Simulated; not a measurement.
# O16Se4Cd8, a composed functional: a self-consistent calculation at fixed positions

Program: an electronic-structure code (development build), plane waves with its own PAW datasets. The cell is a slab in vacuum. It was generated, and needn't be a real material.

## Input

Lengths are in Å, energies in eV and positions fractional. Keys for the starting density, mixing and convergence are left out.

```yaml
crystal:
  lattice:
    - [6.330731, 0.0, 0.0]
    - [1.39559, -7.511463, 0.0]
    - [0.0, 0.0, 26.28543454]
  atoms:
    - { symbol: O, position: [0.681994, 0.647388, 0.48220548] }
    - { symbol: O, position: [0.242971, 0.383999, 0.67612449] }
    - { symbol: O, position: [0.116318, 0.688384, 0.46139367] }
    - { symbol: O, position: [0.664893, 0.424483, 0.64428956] }
    - { symbol: O, position: [0.055263, 0.333604, 0.49110258] }
    - { symbol: O, position: [0.606438, 0.074919, 0.67662699] }
    - { symbol: O, position: [0.933918, 0.514274, 0.39291061] }
    - { symbol: O, position: [0.455104, 0.203092, 0.57873287] }
    - { symbol: O, position: [0.78756, 0.990667, 0.3831343] }
    - { symbol: O, position: [0.352477, 0.739157, 0.57334026] }
    - { symbol: O, position: [0.37216, 0.981853, 0.40700349] }
    - { symbol: O, position: [0.89756, 0.730137, 0.60312086] }
    - { symbol: O, position: [0.399265, 0.322128, 0.37536278] }
    - { symbol: O, position: [0.015071, 0.056619, 0.56760026] }
    - { symbol: O, position: [0.580614, 0.156291, 0.46413951] }
    - { symbol: O, position: [0.137298, 0.905843, 0.65494835] }
    - { symbol: Se, position: [0.955802, 0.545289, 0.45396693] }
    - { symbol: Se, position: [0.501856, 0.282172, 0.65309411] }
    - { symbol: Se, position: [0.542944, 0.103567, 0.40575994] }
    - { symbol: Se, position: [0.116591, 0.832879, 0.59905001] }
    - { symbol: Cd, position: [0.81506, 0.756972, 0.32337301] }
    - { symbol: Cd, position: [0.419748, 0.462988, 0.52463728] }
    - { symbol: Cd, position: [0.417956, 0.673833, 0.39202813] }
    - { symbol: Cd, position: [0.013761, 0.357749, 0.58453283] }
    - { symbol: Cd, position: [0.008706, 0.193926, 0.35181882] }
    - { symbol: Cd, position: [0.586897, 0.934364, 0.54813823] }
    - { symbol: Cd, position: [0.061047, 0.041081, 0.46631963] }
    - { symbol: Cd, position: [0.623618, 0.741861, 0.65957189] }
kpoints:
  mp_grid: { grid: [3, 3, 1], shift: [0.5, 0.0, 0.0] }
magnetization:
  spin_polarized: false
scf:
  occupations: { method: cold, width: 0.0594 }
  lower_state_search: "off"
hamiltonian:
  pseudopotentials: { kind: paw }
  xc: { exchange: { b88: 0.35, pbe: 0.65 }, correlation: lyp }
efield:
  axis: 3
  dipole_correction: true
basis:
  ecutwfc: 420
```

## Result

- Free energy: -97023.1741 eV per cell, -3465.1134 eV per atom (its zero depends on the PAW datasets)
- Energy extrapolated to zero smearing: -97023.1759 eV per cell
- Valence electrons: 320
- k-points at the start of the run: 5
- Spin: not polarised

Electrons near each atom are the smooth valence density's integral over a sphere (radii in Å: O 0.95, Se 1.40, Cd 1.40). The spheres may overlap, only waves up to 11 Å⁻¹ are summed, and the values aren't ionic charges.

| Atom | Electrons |
|---|---|
| O 1 | 5.50 |
| O 2 | 5.52 |
| O 3 | 5.77 |
| O 4 | 5.73 |
| O 5 | 5.55 |
| O 6 | 5.61 |
| O 7 | 5.76 |
| O 8 | 5.50 |
| O 9 | 5.69 |
| O 10 | 5.74 |
| O 11 | 5.93 |
| O 12 | 5.69 |
| O 13 | 5.46 |
| O 14 | 5.54 |
| O 15 | 5.79 |
| O 16 | 5.78 |
| Se 17 | 17.01 |
| Se 18 | 16.64 |
| Se 19 | 17.82 |
| Se 20 | 17.49 |
| Cd 21 | 18.56 |
| Cd 22 | 18.42 |
| Cd 23 | 18.48 |
| Cd 24 | 18.41 |
| Cd 25 | 18.53 |
| Cd 26 | 18.46 |
| Cd 27 | 18.45 |
| Cd 28 | 18.47 |

Long-wave Fourier components of the smooth valence density, as its integral over the cell times exp(-iG·r), in electrons:

| h k l | d, Å | Re | Im |
|---|---|---|---|
| 0 0 1 | 26.285 | -247 | 7.24 |
| 0 0 2 | 13.143 | 86.7 | -6.98 |
| 0 0 3 | 8.762 | 44.8 | -0.59 |
| 0 1 0 | 7.511 | 9.32 | 7.92 |
| 0 1 1 | 7.222 | -3.01 | -10.1 |
| 0 1 -1 | 7.222 | -9.27 | 4.29 |
| 0 0 4 | 6.571 | -75.7 | 7.17 |
| 0 1 2 | 6.521 | 0.36 | 2.57 |
| 0 1 -2 | 6.521 | -2.56 | -14.7 |
| 1 0 0 | 6.224 | -5.22 | 7.56 |
| 1 0 1 | 6.057 | 9.00 | -22.2 |
| 1 0 -1 | 6.057 | -6.40 | 28.1 |
| 0 1 3 | 5.703 | -0.84 | 5.35 |
| 0 1 -3 | 5.703 | 16.4 | 12.0 |

This state isn't known to be the ground state.
